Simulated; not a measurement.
# DyC2Ni, PBE: a self-consistent calculation at fixed positions

Program: an electronic-structure code (development build), plane waves with its own PAW datasets. The cell matches entry 1540777 of the Crystallography Open Database, at 1.042 times its volume per atom.

## Input

Lengths are in Å, energies in eV and positions fractional. Keys for the starting density, mixing and convergence are left out.

```yaml
crystal:
  lattice:
    - [-3.600881, 0.0, 0.0]
    - [0.0, -2.275895, 3.050409]
    - [0.0, 2.275895, 3.050409]
  atoms:
    - { symbol: Dy, position: [0.0, 0.0, 0.0] }
    - { symbol: C, position: [0.5, 0.145, 0.453] }
    - { symbol: C, position: [0.5, 0.453, 0.145] }
    - { symbol: Ni, position: [0.5, 0.622, 0.622] }
kpoints:
  mp_grid: { grid: [5, 5, 5], shift: [0.5, 0.5, 0.5] }
magnetization:
  spin_polarized: false
scf:
  occupations: { method: fermi_dirac }
  lower_state_search: "off"
hamiltonian:
  pseudopotentials: { kind: paw }
  xc: pbe
basis:
  ecutwfc: 420
```

## Result

- Free energy: -16944.4888 eV per cell, -4236.1222 eV per atom (its zero depends on the PAW datasets)
- Energy extrapolated to zero smearing: -16944.1010 eV per cell
- Valence electrons: 46
- k-points at the start of the run: 27
- Spin: not polarised

Electrons near each atom are the smooth valence density's integral over a sphere (radii in Å: Dy 1.40, C 1.06, Ni 1.38). The spheres may overlap, only waves up to 11 Å⁻¹ are summed, and the values aren't ionic charges.

| Atom | Electrons |
|---|---|
| Dy 1 | 17.94 |
| C 2 | 4.14 |
| C 3 | 4.14 |
| Ni 4 | 18.33 |

Long-wave Fourier components of the smooth valence density, as its integral over the cell times exp(-iG·r), in electrons:

| h k l | d, Å | Re | Im |
|---|---|---|---|
| 0 0 1 | 3.648 | 2.77 | 7.28 |
| 0 1 0 | 3.648 | 2.77 | 7.28 |
| 1 0 0 | 3.601 | -5.97 | 0.00 |
| 0 1 1 | 3.050 | 9.38 | -11.0 |
| 1 0 1 | 2.563 | 20.8 | -6.60 |
| 1 0 -1 | 2.563 | 20.8 | 6.60 |
| 1 1 0 | 2.563 | 20.8 | -6.60 |
| 1 -1 0 | 2.563 | 20.8 | 6.60 |
| 1 1 1 | 2.328 | 12.5 | 9.81 |
| 1 -1 -1 | 2.328 | 12.5 | -9.81 |
| 0 1 -1 | 2.276 | 20.4 | 0.00 |
| 1 1 -1 | 1.924 | -1.03 | 0.00 |
| 1 -1 1 | 1.924 | -1.03 | 0.00 |
| 0 1 2 | 1.857 | 15.2 | 7.99 |

This state isn't known to be the ground state.
